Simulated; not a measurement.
# F6MnRb2Na, PBE: a self-consistent calculation at fixed positions

Program: an electronic-structure code (development build), plane waves with its own PAW datasets. The cell is strained, with displaced atoms. It was generated, and needn't be a real material.

## Input

Lengths are in Å, energies in eV and positions fractional. Keys for the starting density, mixing and convergence are left out.

```yaml
crystal:
  lattice:
    - [0.016946, 5.846912, 0.01601]
    - [6.024354, 0.016946, 0.080488]
    - [2.96173, 2.920209, -4.381086]
  atoms:
    - { symbol: F, position: [0.251928, 0.259347, 0.501752] }
    - { symbol: F, position: [0.780775, 0.788153, 0.432933] }
    - { symbol: Mn, position: [0.985991, 0.002466, 0.006123] }
    - { symbol: Rb, position: [0.738587, 0.245628, 0.513802] }
    - { symbol: Rb, position: [0.254749, 0.764284, 0.498345] }
    - { symbol: F, position: [0.23239, 0.197592, 0.995593] }
    - { symbol: F, position: [0.252538, 0.78069, 0.004905] }
    - { symbol: F, position: [0.800981, 0.804901, 0.980583] }
    - { symbol: F, position: [0.742776, 0.200837, 0.01642] }
    - { symbol: Na, position: [0.476675, 0.492951, 0.006972] }
kpoints:
  mp_grid: { grid: [4, 4, 4], shift: [0.5, 0.0, 0.5] }
magnetization:
  spin_polarized: false
scf:
  occupations: { method: fermi_dirac }
  lower_state_search: "off"
hamiltonian:
  pseudopotentials: { kind: paw }
  xc: pbe
basis:
  ecutwfc: 420
```

## Result

- Free energy: -16778.3079 eV per cell, -1677.8308 eV per atom (its zero depends on the PAW datasets)
- Energy extrapolated to zero smearing: -16778.1263 eV per cell
- Valence electrons: 84
- k-points at the start of the run: 32
- Spin: not polarised

Electrons near each atom are the smooth valence density's integral over a sphere (radii in Å: F 0.96, Mn 1.40, Rb 1.40, Na 1.40). The spheres may overlap, only waves up to 11 Å⁻¹ are summed, and the values aren't ionic charges.

| Atom | Electrons |
|---|---|
| F 1 | 6.68 |
| F 2 | 6.71 |
| Mn 3 | 15.88 |
| Rb 4 | 7.47 |
| Rb 5 | 7.47 |
| F 6 | 6.74 |
| F 7 | 6.70 |
| F 8 | 6.77 |
| F 9 | 6.73 |
| Na 10 | 8.40 |

Long-wave Fourier components of the smooth valence density, as the integral over the cell of the density times exp(-iG·r), in electrons:

| h k l | d, Å | Re | Im |
|---|---|---|---|
| 0 1 0 | 5.043 | 14.4 | -0.63 |
| 0 1 1 | 4.920 | 12.8 | -0.27 |
| 1 0 0 | 4.891 | 7.74 | -0.59 |
| 1 0 1 | 4.868 | 8.73 | -0.08 |
| 0 0 1 | 4.428 | 20.7 | -2.81 |
| 1 1 1 | 4.207 | 21.5 | 1.94 |
| 1 -1 0 | 4.183 | 20.3 | 1.31 |
| 1 1 0 | 3.085 | 16.2 | 6.57 |
| 1 -1 1 | 3.064 | 15.2 | -0.60 |
| 1 -1 -1 | 3.019 | 14.4 | 2.80 |
| 1 1 2 | 3.016 | 15.6 | -2.83 |
| 0 2 1 | 3.011 | 17.4 | -3.31 |
| 2 0 1 | 2.923 | 14.5 | 4.82 |
| 0 1 -1 | 2.679 | 6.30 | 0.79 |

This state isn't known to be the ground state. Spin polarisation was switched off, and a magnetic state may lie much lower.
